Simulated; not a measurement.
# P8Zn4, a composed functional: a self-consistent calculation at fixed positions

Program: an electronic-structure code (development build), plane waves with its own PAW datasets. The cell is a known structure type with other elements put in, at an estimated volume, with no exact symmetry. It was generated, and needn't be a real material.

## Input

Lengths are in Å, energies in eV and positions fractional. Keys for the starting density, mixing and convergence are left out.

```yaml
crystal:
  lattice:
    - [9.39727887, 0.00037858, 0.0210371]
    - [0.00020722, 5.13141573, 0.00960796]
    - [0.01098779, 0.00918754, 4.92059246]
  atoms:
    - { symbol: P, position: [0.992097, 0.271786, 0.926606] }
    - { symbol: P, position: [0.009401, 0.721487, 0.439733] }
    - { symbol: P, position: [0.501463, 0.760707, 0.432284] }
    - { symbol: P, position: [0.489223, 0.233865, 0.938214] }
    - { symbol: P, position: [0.114932, 0.440093, 0.586781] }
    - { symbol: P, position: [0.877508, 0.548257, 0.08935] }
    - { symbol: P, position: [0.380822, 0.944313, 0.076317] }
    - { symbol: P, position: [0.624911, 0.04757, 0.582751] }
    - { symbol: Zn, position: [0.152686, 0.1078, 0.255188] }
    - { symbol: Zn, position: [0.847946, 0.88116, 0.761705] }
    - { symbol: Zn, position: [0.344741, 0.596589, 0.760241] }
    - { symbol: Zn, position: [0.654516, 0.397684, 0.265976] }
kpoints:
  mp_grid: { grid: [2, 4, 4], shift: [0.0, 0.0, 0.5] }
magnetization:
  spin_polarized: false
scf:
  occupations: { method: fermi_dirac }
  lower_state_search: "off"
hamiltonian:
  pseudopotentials: { kind: paw }
  xc: { exchange: b88, correlation: none }
basis:
  ecutwfc: 420
```

## Result

- Free energy: -19097.2909 eV per cell, -1591.4409 eV per atom (its zero depends on the PAW datasets)
- Energy extrapolated to zero smearing: -19097.2907 eV per cell
- Valence electrons: 88
- k-points at the start of the run: 16
- Spin: not polarised

Electrons near each atom are the smooth valence density's integral over a sphere (radii in Å: P 1.39, Zn 1.40). The spheres may overlap, only waves up to 11 Å⁻¹ are summed, and the values aren't ionic charges.

| Atom | Electrons |
|---|---|
| P 1 | 5.10 |
| P 2 | 5.12 |
| P 3 | 4.96 |
| P 4 | 5.02 |
| P 5 | 5.19 |
| P 6 | 5.04 |
| P 7 | 5.07 |
| P 8 | 4.89 |
| Zn 9 | 11.37 |
| Zn 10 | 11.43 |
| Zn 11 | 11.43 |
| Zn 12 | 11.42 |

Long-wave Fourier components of the smooth valence density, as its integral over the cell times exp(-iG·r), in electrons:

| h k l | d, Å | Re | Im |
|---|---|---|---|
| 1 0 0 | 9.397 | 0.42 | -0.08 |
| 0 1 0 | 5.131 | -1.59 | 0.15 |
| 0 0 1 | 4.920 | 0.03 | 0.22 |
| 2 0 0 | 4.699 | -0.38 | 0.33 |
| 1 1 0 | 4.504 | 6.71 | -0.08 |
| 1 -1 0 | 4.504 | 8.57 | -0.41 |
| 1 0 1 | 4.367 | 0.34 | -0.22 |
| 1 0 -1 | 4.351 | -0.17 | -0.94 |
| 0 1 1 | 3.558 | -16.6 | -5.02 |
| 0 1 -1 | 3.545 | 18.0 | -4.09 |
| 2 1 0 | 3.466 | -22.9 | -0.66 |
| 2 -1 0 | 3.465 | 23.4 | -0.48 |
| 2 0 1 | 3.406 | -29.7 | 11.0 |
| 2 0 -1 | 3.391 | 29.4 | 10.7 |

This state isn't known to be the ground state.
